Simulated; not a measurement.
# Bi2P2O8, PBE: a self-consistent calculation at fixed positions

Program: an electronic-structure code (development build), plane waves with its own PAW datasets. The cell matches entry 9008089 of the Crystallography Open Database, at 1.004 times its volume per atom.

## Input

Lengths are in Å, energies in eV and positions fractional. Keys for the starting density, mixing and convergence are left out.

```yaml
crystal:
  lattice:
    - [4.88566892, 0.0, 0.0]
    - [0.0, 7.06820135, 0.0]
    - [-0.51745041, 0.0, 4.6869984]
  atoms:
    - { symbol: Bi, position: [0.144, 0.0, 0.175] }
    - { symbol: Bi, position: [0.856, 0.5, 0.825] }
    - { symbol: P, position: [0.31, 0.5, 0.325] }
    - { symbol: P, position: [0.69, 0.0, 0.675] }
    - { symbol: O, position: [0.22, 0.332, 0.125] }
    - { symbol: O, position: [0.78, 0.832, 0.875] }
    - { symbol: O, position: [0.108, 0.668, 0.257] }
    - { symbol: O, position: [0.892, 0.168, 0.743] }
    - { symbol: O, position: [0.607, 0.561, 0.278] }
    - { symbol: O, position: [0.393, 0.061, 0.722] }
    - { symbol: O, position: [0.3, 0.439, 0.64] }
    - { symbol: O, position: [0.7, 0.939, 0.36] }
kpoints:
  mp_grid: { grid: [4, 3, 4], shift: [0.5, 0.0, 0.0] }
magnetization:
  spin_polarized: false
scf:
  occupations: { method: cold, width: 0.0179 }
hamiltonian:
  pseudopotentials: { kind: paw }
  xc: pbe
basis:
  ecutwfc: 420
```

## Result

- Free energy: -30845.1794 eV per cell, -2570.4316 eV per atom (its zero depends on the PAW datasets)
- Energy extrapolated to zero smearing: -30845.1794 eV per cell
- Valence electrons: 88
- k-points at the start of the run: 16
- Spin: not polarised

Electrons near each atom are the smooth valence density's integral over a sphere (radii in Å: Bi 1.40, P 1.39, O 0.95). The spheres may overlap, only waves up to 11 Å⁻¹ are summed, and the values aren't ionic charges.

| Atom | Electrons |
|---|---|
| Bi 1 | 12.42 |
| Bi 2 | 12.42 |
| P 3 | 9.57 |
| P 4 | 9.57 |
| O 5 | 5.88 |
| O 6 | 5.88 |
| O 7 | 5.87 |
| O 8 | 5.87 |
| O 9 | 5.82 |
| O 10 | 5.82 |
| O 11 | 5.84 |
| O 12 | 5.84 |

Long-wave Fourier components of the smooth valence density, as its integral over the cell times exp(-iG·r), in electrons:

| h k l | d, Å | Re | Im |
|---|---|---|---|
| 1 0 0 | 4.856 | 9.96 | 0.00 |
| 0 0 1 | 4.687 | 5.53 | 0.00 |
| 1 1 0 | 4.003 | -9.40 | 0.41 |
| 1 -1 0 | 4.003 | 9.40 | 0.41 |
| 0 1 1 | 3.906 | 9.44 | -2.37 |
| 0 1 -1 | 3.906 | -9.44 | 2.37 |
| 1 0 -1 | 3.574 | 26.0 | 0.00 |
| 0 2 0 | 3.534 | 26.3 | -0.03 |
| 1 0 1 | 3.201 | -4.98 | 0.00 |
| 1 1 -1 | 3.189 | -5.06 | 2.05 |
| 1 -1 -1 | 3.189 | 5.06 | 2.05 |
| 1 1 1 | 2.916 | -1.58 | -17.5 |
| 1 -1 1 | 2.916 | 1.58 | -17.5 |
| 1 2 0 | 2.857 | -3.08 | -1.53 |

This state isn't known to be the ground state.
